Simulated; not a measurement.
# CeAg2In, a composed functional: a self-consistent calculation at fixed positions

Program: an electronic-structure code (development build), plane waves with its own PAW datasets. The cell is a known structure type with other elements put in, at an estimated volume. It was generated, and needn't be a real material.

## Input

Lengths are in Å, energies in eV and positions fractional. Keys for the starting density, mixing and convergence are left out.

```yaml
crystal:
  lattice:
    - [0.0, 3.577263, 3.577263]
    - [3.577263, 0.0, 3.577263]
    - [3.577263, 3.577263, 0.0]
  atoms:
    - { symbol: Ce, position: [0.5, 0.5, 0.5] }
    - { symbol: Ag, position: [0.25, 0.25, 0.25] }
    - { symbol: Ag, position: [0.75, 0.75, 0.75] }
    - { symbol: In, position: [0.0, 0.0, 0.0] }
kpoints:
  mp_grid: { grid: [4, 4, 4], shift: [0.0, 0.0, 0.0] }
magnetization:
  spin_polarized: false
scf:
  occupations: { method: fermi_dirac }
  lower_state_search: standard
hamiltonian:
  pseudopotentials: { kind: paw }
  xc: { exchange: r2scan, correlation: pbesol }
basis:
  ecutwfc: 500
```

## Result

- Free energy: -27446.6963 eV per cell, -6861.6741 eV per atom (its zero depends on the PAW datasets)
- Energy extrapolated to zero smearing: -27446.5919 eV per cell
- Valence electrons: 63
- k-points at the start of the run: 8
- Spin: not polarised

Electrons near each atom are the smooth valence density's integral over a sphere (radii in Å: Ce 1.40, Ag 1.40, In 1.40). The spheres may overlap, only waves up to 11 Å⁻¹ are summed, and the values aren't ionic charges.

| Atom | Electrons |
|---|---|
| Ce 1 | 9.30 |
| Ag 2 | 18.12 |
| Ag 3 | 18.12 |
| In 4 | 11.44 |

Long-wave Fourier components of the smooth valence density, as its integral over the cell times exp(-iG·r), in electrons:

| h k l | d, Å | Re | Im |
|---|---|---|---|
| 0 0 1 | 4.131 | 2.64 | 0.00 |
| 0 1 0 | 4.131 | 2.64 | 0.00 |
| 1 0 0 | 4.131 | 2.64 | 0.00 |
| 1 1 1 | 4.131 | 2.64 | 0.00 |
| 0 1 1 | 3.577 | -13.8 | 0.00 |
| 1 0 1 | 3.577 | -13.8 | 0.00 |
| 1 1 0 | 3.577 | -13.8 | 0.00 |
| 0 1 -1 | 2.530 | 31.4 | 0.00 |
| 1 0 -1 | 2.530 | 31.4 | 0.00 |
| 1 1 2 | 2.530 | 31.4 | 0.00 |
| 1 2 1 | 2.530 | 31.4 | 0.00 |
| 1 -1 0 | 2.530 | 31.4 | 0.00 |
| 2 1 1 | 2.530 | 31.4 | 0.00 |
| 0 1 2 | 2.157 | 3.22 | 0.00 |

This state isn't known to be the ground state.
